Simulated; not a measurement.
# Sb2Ni2Sm, PBE +U: a self-consistent calculation at fixed positions

Program: an electronic-structure code (development build), plane waves with its own PAW datasets. The cell matches entry 1538978 of the Crystallography Open Database, at 0.998 times its volume per atom.

## Input

Lengths are in Å, energies in eV and positions fractional. Keys for the starting density, mixing and convergence are left out.

```yaml
crystal:
  lattice:
    - [-2.12915949, 2.12915949, 4.90091439]
    - [2.12915949, -2.12915949, 4.90091439]
    - [2.12915949, 2.12915949, -4.90091439]
  atoms:
    - { symbol: Sb, position: [0.375, 0.375, 0.0] }
    - { symbol: Sb, position: [0.625, 0.625, 0.0] }
    - { symbol: Ni, position: [0.75, 0.25, 0.5], spin: 2.0 }
    - { symbol: Ni, position: [0.25, 0.75, 0.5], spin: 2.0 }
    - { symbol: Sm, position: [0.0, 0.0, 0.0], spin: 5.0 }
kpoints:
  mp_grid: { grid: [5, 5, 6], shift: [0.0, 0.0, 0.5] }
magnetization:
  spin_polarized: true
scf:
  occupations: { method: gaussian, width: 0.1903 }
hamiltonian:
  pseudopotentials: { kind: paw }
  xc: pbe
  hubbard:
    projectors: all-electron-ortho-atomic
    sites:
      - { species: Ni, l: d, u: 4.98, j: 0.54 }
      - { species: Sm, l: f, u: 5.56, j: 0.82 }
basis:
  ecutwfc: 420
```

## Result

- Free energy: -32890.1213 eV per cell, -6578.0243 eV per atom (its zero depends on the PAW datasets)
- Energy extrapolated to zero smearing: -32890.0872 eV per cell
- Valence electrons: 82
- k-points at the start of the run: 75 (the crystal's symmetry wasn't imposed)
- Spin: collinear
- Total spin moment of the cell: about 5.6 μB

Electrons near each atom are the smooth valence density's integral over a sphere (radii in Å: Sb 1.40, Ni 1.38, Sm 1.40). The spheres may overlap, only waves up to 11 Å⁻¹ are summed, and the values aren't ionic charges. The spin moments are the program's own, from other spheres that don't overlap.

| Atom | Electrons | Spin moment, μB |
|---|---|---|
| Sb 1 | 13.64 | -0.01 |
| Sb 2 | 13.64 | -0.01 |
| Ni 3 | 18.07 | -0.02 |
| Ni 4 | 18.07 | -0.02 |
| Sm 5 | 13.81 | 5.56 |

Long-wave Fourier components of the smooth valence density, as its integral over the cell times exp(-iG·r), in electrons:

| h k l | d, Å | Re | Im |
|---|---|---|---|
| 1 1 -1 | 4.901 | -20.0 | 0.00 |
| 0 1 0 | 3.906 | -4.32 | 0.00 |
| 0 1 -1 | 3.906 | -4.32 | 0.00 |
| 1 0 0 | 3.906 | -4.32 | 0.00 |
| 1 0 -1 | 3.906 | -4.33 | 0.00 |
| 0 0 1 | 3.011 | -1.02 | 0.00 |
| 1 -1 0 | 3.011 | -1.01 | 0.00 |
| 1 2 -2 | 2.592 | 18.4 | 0.00 |
| 1 2 -1 | 2.592 | 18.4 | 0.00 |
| 2 1 -2 | 2.592 | 18.4 | 0.00 |
| 2 1 -1 | 2.592 | 18.4 | 0.00 |
| 0 2 -1 | 2.566 | 32.6 | 0.00 |
| 1 1 0 | 2.566 | 32.6 | 0.00 |
| 1 1 -2 | 2.566 | 32.6 | 0.00 |

This state isn't known to be the ground state. An open f shell has many self-consistent states, and a run often ends in a higher one.
